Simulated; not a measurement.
# O8N2P2, PBE +U: a self-consistent calculation at fixed positions

Program: an electronic-structure code (development build), plane waves with its own PAW datasets. The cell is a known structure type with other elements put in, at an estimated volume. It was generated, and needn't be a real material.

## Input

Lengths are in Å, energies in eV and positions fractional. Keys for the starting density, mixing and convergence are left out.

```yaml
crystal:
  lattice:
    - [3.320406, 3.308431, 0.0]
    - [3.320406, -3.308431, 0.0]
    - [0.0, 0.0, -6.53608]
  atoms:
    - { symbol: O, position: [0.228, 0.176, 0.813] }
    - { symbol: O, position: [0.772, 0.824, 0.313] }
    - { symbol: O, position: [0.176, 0.228, 0.187] }
    - { symbol: O, position: [0.824, 0.772, 0.687] }
    - { symbol: O, position: [0.612, 0.27, 0.031] }
    - { symbol: O, position: [0.388, 0.73, 0.531] }
    - { symbol: O, position: [0.27, 0.612, 0.969] }
    - { symbol: O, position: [0.73, 0.388, 0.469] }
    - { symbol: "N", position: [0.186, 0.814, 0.75] }
    - { symbol: "N", position: [0.814, 0.186, 0.25] }
    - { symbol: P, position: [0.316, 0.316, 0.0] }
    - { symbol: P, position: [0.684, 0.684, 0.5] }
kpoints:
  mp_grid: { grid: [4, 4, 3], shift: [0.5, 0.5, 0.0] }
magnetization:
  spin_polarized: false
scf:
  occupations: { method: fermi_dirac }
  lower_state_search: "off"
hamiltonian:
  pseudopotentials: { kind: paw }
  xc: pbe
  hubbard:
    projectors: all-electron-ortho-atomic
    sites: [{ species: P, l: p, u_eff: 2.58 }]
basis:
  ecutwfc: 420
```

## Result

- Free energy: -6795.3608 eV per cell, -566.2801 eV per atom (its zero depends on the PAW datasets)
- Energy extrapolated to zero smearing: -6795.3605 eV per cell
- Valence electrons: 68
- k-points at the start of the run: 12
- Spin: not polarised

Electrons near each atom are the smooth valence density's integral over a sphere (radii in Å: O 0.95, N 1.02, P 1.39). The spheres may overlap, only waves up to 11 Å⁻¹ are summed, and the values aren't ionic charges.

| Atom | Electrons |
|---|---|
| O 1 | 5.90 |
| O 2 | 5.90 |
| O 3 | 5.90 |
| O 4 | 5.90 |
| O 5 | 5.94 |
| O 6 | 5.94 |
| O 7 | 5.94 |
| O 8 | 5.94 |
| N 9 | 4.24 |
| N 10 | 4.24 |
| P 11 | 12.11 |
| P 12 | 12.11 |

Eigenvalues of the Hubbard occupation matrices (for one spin):

- P 11 3p: 0.34 0.34 0.34
- P 12 3p: 0.34 0.34 0.34

Long-wave Fourier components of the smooth valence density, as its integral over the cell times exp(-iG·r), in electrons:

| h k l | d, Å | Re | Im |
|---|---|---|---|
| 0 1 0 | 4.687 | -2.57 | 0.00 |
| 1 0 0 | 4.687 | -2.57 | 0.00 |
| 0 1 1 | 3.809 | -10.4 | -14.8 |
| 0 1 -1 | 3.809 | 10.4 | -14.8 |
| 1 0 1 | 3.809 | 10.4 | -14.8 |
| 1 0 -1 | 3.809 | -10.4 | -14.8 |
| 1 1 0 | 3.320 | 2.10 | 0.00 |
| 1 -1 0 | 3.308 | 6.85 | 0.00 |
| 0 0 2 | 3.268 | 1.60 | 0.00 |
| 1 1 1 | 2.960 | 0.00 | 10.1 |
| 1 1 -1 | 2.960 | 0.00 | 10.1 |
| 1 -1 1 | 2.952 | 6.42 | 0.00 |
| 1 -1 -1 | 2.952 | -6.42 | 0.00 |
| 0 1 2 | 2.681 | -13.3 | -0.16 |

This state isn't known to be the ground state.
